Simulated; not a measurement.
# Tb2N2, r2SCAN: a self-consistent calculation at fixed positions

Program: an electronic-structure code (development build), plane waves with its own PAW datasets. The cell is strained, with displaced atoms. It was generated, and needn't be a real material.

## Input

Lengths are in Å, energies in eV and positions fractional. Keys for the starting density, mixing and convergence are left out.

```yaml
crystal:
  lattice:
    - [-2.464738, 0.013886, 2.436898]
    - [2.483444, 0.002414, 2.455604]
    - [-0.011471, 4.956023, 0.0163]
  atoms:
    - { symbol: Tb, position: [0.984948, 0.973507, 0.998799] }
    - { symbol: Tb, position: [0.516525, 0.481754, 0.491664] }
    - { symbol: "N", position: [0.993618, 0.003585, 0.508388] }
    - { symbol: "N", position: [0.532507, 0.503411, 0.001232] }
kpoints:
  mp_grid: { grid: [5, 5, 4], shift: [0.5, 0.5, 0.0] }
magnetization:
  spin_polarized: false
scf:
  occupations: { method: fermi_dirac, width: 0.0171 }
  lower_state_search: standard
hamiltonian:
  pseudopotentials: { kind: paw }
  xc: r2scan
basis:
  ecutwfc: 500
```

## Result

- Free energy: -20679.0285 eV per cell, -5169.7571 eV per atom (its zero depends on the PAW datasets)
- Energy extrapolated to zero smearing: -20679.0285 eV per cell
- Valence electrons: 48
- k-points at the start of the run: 51
- Spin: not polarised

Electrons near each atom are the smooth valence density's integral over a sphere (radii in Å: Tb 1.40, N 1.02). The spheres may overlap, only waves up to 11 Å⁻¹ are summed, and the values aren't ionic charges.

| Atom | Electrons |
|---|---|
| Tb 1 | 16.92 |
| Tb 2 | 16.89 |
| N 3 | 4.85 |
| N 4 | 4.86 |

Long-wave Fourier components of the smooth valence density, as the integral over the cell of the density times exp(-iG·r), in electrons:

| h k l | d, Å | Re | Im |
|---|---|---|---|
| 0 0 1 | 4.956 | 0.03 | -0.48 |
| 0 1 0 | 3.492 | -0.09 | 0.66 |
| 1 0 0 | 3.466 | 0.10 | 3.51 |
| 0 1 1 | 2.857 | 15.2 | 4.15 |
| 0 1 -1 | 2.853 | 15.3 | 2.39 |
| 1 0 1 | 2.851 | 15.5 | 1.31 |
| 1 0 -1 | 2.830 | 15.3 | -0.41 |
| 0 0 2 | 2.478 | 25.4 | 0.79 |
| 1 -1 0 | 2.474 | 25.1 | -3.16 |
| 1 1 0 | 2.446 | 24.7 | 1.97 |
| 1 -1 1 | 2.218 | 0.07 | 0.35 |
| 1 -1 -1 | 2.209 | 0.27 | 0.89 |
| 1 1 1 | 2.199 | -0.36 | 1.20 |
| 1 1 -1 | 2.188 | -0.33 | 1.78 |

This state isn't known to be the ground state. Spin polarisation was switched off, and a magnetic state may lie much lower.
